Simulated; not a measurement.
# Se2Yb2, PBE +U: a self-consistent calculation at fixed positions

Program: an electronic-structure code (development build), plane waves with its own PAW datasets. The cell is a known structure type with other elements put in, at an estimated volume. It was generated, and needn't be a real material.

## Input

Lengths are in Å, energies in eV and positions fractional. Keys for the starting density, mixing and convergence are left out.

```yaml
crystal:
  lattice:
    - [0.0, 6.15860476, 6.15860476]
    - [3.07930238, 0.0, 3.07930238]
    - [3.07930238, 3.07930238, 0.0]
  atoms:
    - { symbol: Se, position: [0.0, 0.0, 0.0] }
    - { symbol: Se, position: [0.5, 0.0, 0.0] }
    - { symbol: Yb, position: [0.25, 0.5, 0.5] }
    - { symbol: Yb, position: [0.75, 0.5, 0.5] }
kpoints:
  mp_grid: { grid: [3, 5, 5], shift: [0.0, 0.0, 0.0] }
magnetization:
  spin_polarized: true
scf:
  occupations: { method: fermi_dirac }
hamiltonian:
  pseudopotentials: { kind: paw }
  xc: pbe
  hubbard:
    projectors: all-electron-ortho-atomic
    sites: [{ species: Yb, l: f, u_eff: 3.6 }]
basis:
  ecutwfc: 420
```

## Result

- Free energy: -38535.3124 eV per cell, -9633.8281 eV per atom (its zero depends on the PAW datasets)
- Energy extrapolated to zero smearing: -38535.3105 eV per cell
- Valence electrons: 80
- k-points at the start of the run: 24
- Spin: collinear, with every site's spin moment under 0.01 μB

Electrons near each atom are the smooth valence density's integral over a sphere (radii in Å: Se 1.40, Yb 1.40). The spheres may overlap, only waves up to 11 Å⁻¹ are summed, and the values aren't ionic charges.

| Atom | Electrons |
|---|---|
| Se 1 | 15.11 |
| Se 2 | 15.11 |
| Yb 3 | 22.05 |
| Yb 4 | 22.05 |

Long-wave Fourier components of the smooth valence density, as its integral over the cell times exp(-iG·r), in electrons:

| h k l | d, Å | Re | Im |
|---|---|---|---|
| 2 1 1 | 3.556 | -11.9 | 0.00 |
| 0 1 0 | 3.556 | -11.9 | 0.00 |
| 2 0 0 | 3.556 | -11.9 | 0.00 |
| 0 0 1 | 3.556 | -11.9 | 0.00 |
| 0 1 1 | 3.079 | 55.8 | 0.00 |
| 2 0 1 | 3.079 | 55.8 | 0.00 |
| 2 1 0 | 3.079 | 55.8 | 0.00 |
| 2 2 1 | 2.177 | 43.0 | 0.00 |
| 4 1 1 | 2.177 | 43.0 | 0.00 |
| 0 1 -1 | 2.177 | 43.0 | 0.00 |
| 2 0 -1 | 2.177 | 43.0 | 0.00 |
| 2 1 2 | 2.177 | 43.0 | 0.00 |
| 2 -1 0 | 2.177 | 43.0 | 0.00 |
| 0 2 1 | 1.857 | -7.87 | 0.00 |

This state isn't known to be the ground state.
